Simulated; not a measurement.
# Si2LuPt2, PBE: a self-consistent calculation at fixed positions

Program: an electronic-structure code (development build), plane waves with its own PAW datasets. The cell matches entry 1538219 of the Crystallography Open Database, at 1.031 times its volume per atom.

## Input

Lengths are in Å, energies in eV and positions fractional. Keys for the starting density, mixing and convergence are left out.

```yaml
crystal:
  lattice:
    - [0.0, 4.136833, 0.0]
    - [4.136833, 0.0, 0.0]
    - [2.068416, 2.068416, -5.019869]
  atoms:
    - { symbol: Si, position: [0.37, 0.37, 0.26] }
    - { symbol: Si, position: [0.63, 0.63, 0.74] }
    - { symbol: Lu, position: [0.0, 0.0, 0.0] }
    - { symbol: Pt, position: [0.75, 0.25, 0.5] }
    - { symbol: Pt, position: [0.25, 0.75, 0.5] }
kpoints:
  mp_grid: { grid: [5, 5, 4], shift: [0.5, 0.5, 0.0] }
magnetization:
  spin_polarized: false
scf:
  occupations: { method: fermi_dirac }
  lower_state_search: "off"
hamiltonian:
  pseudopotentials: { kind: paw }
  xc: pbe
basis:
  ecutwfc: 420
```

## Result

- Free energy: -41054.5131 eV per cell, -8210.9026 eV per atom (its zero depends on the PAW datasets)
- Energy extrapolated to zero smearing: -41054.4651 eV per cell
- Valence electrons: 69
- k-points at the start of the run: 33
- Spin: not polarised

Electrons near each atom are the smooth valence density's integral over a sphere (radii in Å: Si 1.40, Lu 1.40, Pt 1.40). The spheres may overlap, only waves up to 11 Å⁻¹ are summed, and the values aren't ionic charges.

| Atom | Electrons |
|---|---|
| Si 1 | 3.91 |
| Si 2 | 3.91 |
| Lu 3 | 22.74 |
| Pt 4 | 17.36 |
| Pt 5 | 17.36 |

Long-wave Fourier components of the smooth valence density, as its integral over the cell times exp(-iG·r), in electrons:

| h k l | d, Å | Re | Im |
|---|---|---|---|
| 0 0 1 | 5.020 | -8.72 | 0.00 |
| 0 1 0 | 3.825 | 16.8 | 0.00 |
| 0 1 1 | 3.825 | 16.8 | 0.00 |
| 1 0 0 | 3.825 | 16.8 | 0.00 |
| 1 0 1 | 3.825 | 16.8 | 0.00 |
| 1 -1 0 | 2.925 | -2.43 | 0.00 |
| 1 1 1 | 2.925 | -2.43 | 0.00 |
| 0 1 2 | 2.602 | 16.6 | 0.00 |
| 1 0 2 | 2.602 | 16.6 | 0.00 |
| 0 1 -1 | 2.602 | 16.6 | 0.00 |
| 1 0 -1 | 2.602 | 16.6 | 0.00 |
| 1 1 0 | 2.527 | 33.3 | 0.00 |
| 1 1 2 | 2.527 | 33.3 | 0.00 |
| 1 -1 1 | 2.527 | 33.3 | 0.00 |

This state isn't known to be the ground state.
